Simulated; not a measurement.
# S4K4Mn2, LDA +U: a self-consistent calculation at fixed positions

Program: an electronic-structure code (development build), plane waves with its own PAW datasets. The cell is a known structure type with other elements put in, then strained and with its atoms displaced. It was generated, and needn't be a real material.

## Input

Lengths are in Å, energies in eV and positions fractional. Keys for the starting density, mixing and convergence are left out.

```yaml
crystal:
  lattice:
    - [-0.004517, 0.025888, 6.034098]
    - [6.870335, -0.009561, -0.005108]
    - [3.428603, 6.311823, -2.992585]
  atoms:
    - { symbol: S, position: [0.908342, 0.311613, 0.774166] }
    - { symbol: S, position: [0.061918, 0.67898, 0.214858] }
    - { symbol: S, position: [0.622548, 0.068374, 0.213475] }
    - { symbol: S, position: [0.422308, 0.913946, 0.831266] }
    - { symbol: K, position: [0.104573, 0.202855, 0.286116] }
    - { symbol: K, position: [0.874722, 0.831227, 0.700203] }
    - { symbol: K, position: [0.358291, 0.511472, 0.671735] }
    - { symbol: K, position: [0.645536, 0.545313, 0.294401] }
    - { symbol: Mn, position: [0.255277, 0.971415, 0.994009] }
    - { symbol: Mn, position: [0.725693, 0.999558, 0.988769] }
kpoints:
  mp_grid: { grid: [4, 3, 3], shift: [0.5, 0.0, 0.0] }
magnetization:
  spin_polarized: false
scf:
  occupations: { method: gaussian, width: 0.0436 }
  lower_state_search: "off"
hamiltonian:
  pseudopotentials: { kind: paw }
  xc: lda
  hubbard:
    projectors: all-electron-ortho-atomic
    sites: [{ species: Mn, l: d, u_eff: 2.28 }]
basis:
  ecutwfc: 420
```

## Result

- Free energy: -17146.2092 eV per cell, -1714.6209 eV per atom (its zero depends on the PAW datasets)
- Energy extrapolated to zero smearing: -17146.2092 eV per cell
- Valence electrons: 90
- k-points at the start of the run: 18
- Spin: not polarised

Electrons near each atom are the smooth valence density's integral over a sphere (radii in Å: S 1.32, K 1.40, Mn 1.40). The spheres may overlap, only waves up to 11 Å⁻¹ are summed, and the values aren't ionic charges.

| Atom | Electrons |
|---|---|
| S 1 | 5.20 |
| S 2 | 5.27 |
| S 3 | 5.30 |
| S 4 | 5.74 |
| K 5 | 7.85 |
| K 6 | 7.86 |
| K 7 | 7.85 |
| K 8 | 7.91 |
| Mn 9 | 14.60 |
| Mn 10 | 14.82 |

Eigenvalues of the Hubbard occupation matrices (for one spin):

- Mn 9 3d: 0.26 0.36 0.62 0.79 0.95
- Mn 10 3d: 0.23 0.49 0.60 0.84 0.84

Long-wave Fourier components of the smooth valence density, as its integral over the cell times exp(-iG·r), in electrons:

| h k l | d, Å | Re | Im |
|---|---|---|---|
| 0 0 1 | 6.329 | 23.1 | 0.13 |
| 0 1 0 | 6.045 | 22.8 | 4.81 |
| 0 1 1 | 6.031 | 26.2 | 4.91 |
| 1 0 0 | 5.465 | 0.33 | 2.66 |
| 1 0 -1 | 5.429 | -4.89 | 1.22 |
| 1 -1 -1 | 4.537 | -7.68 | -0.16 |
| 1 1 0 | 4.530 | -0.58 | -0.74 |
| 1 -1 0 | 3.702 | 1.90 | 4.36 |
| 1 1 1 | 3.692 | -10.3 | 0.92 |
| 1 1 -1 | 3.676 | 4.64 | -3.99 |
| 1 -1 -2 | 3.673 | -10.5 | 0.81 |
| 0 1 -1 | 3.600 | 33.0 | -0.40 |
| 0 1 2 | 3.591 | 29.5 | 6.80 |
| 1 0 1 | 3.472 | -1.43 | -1.04 |

This state isn't known to be the ground state.
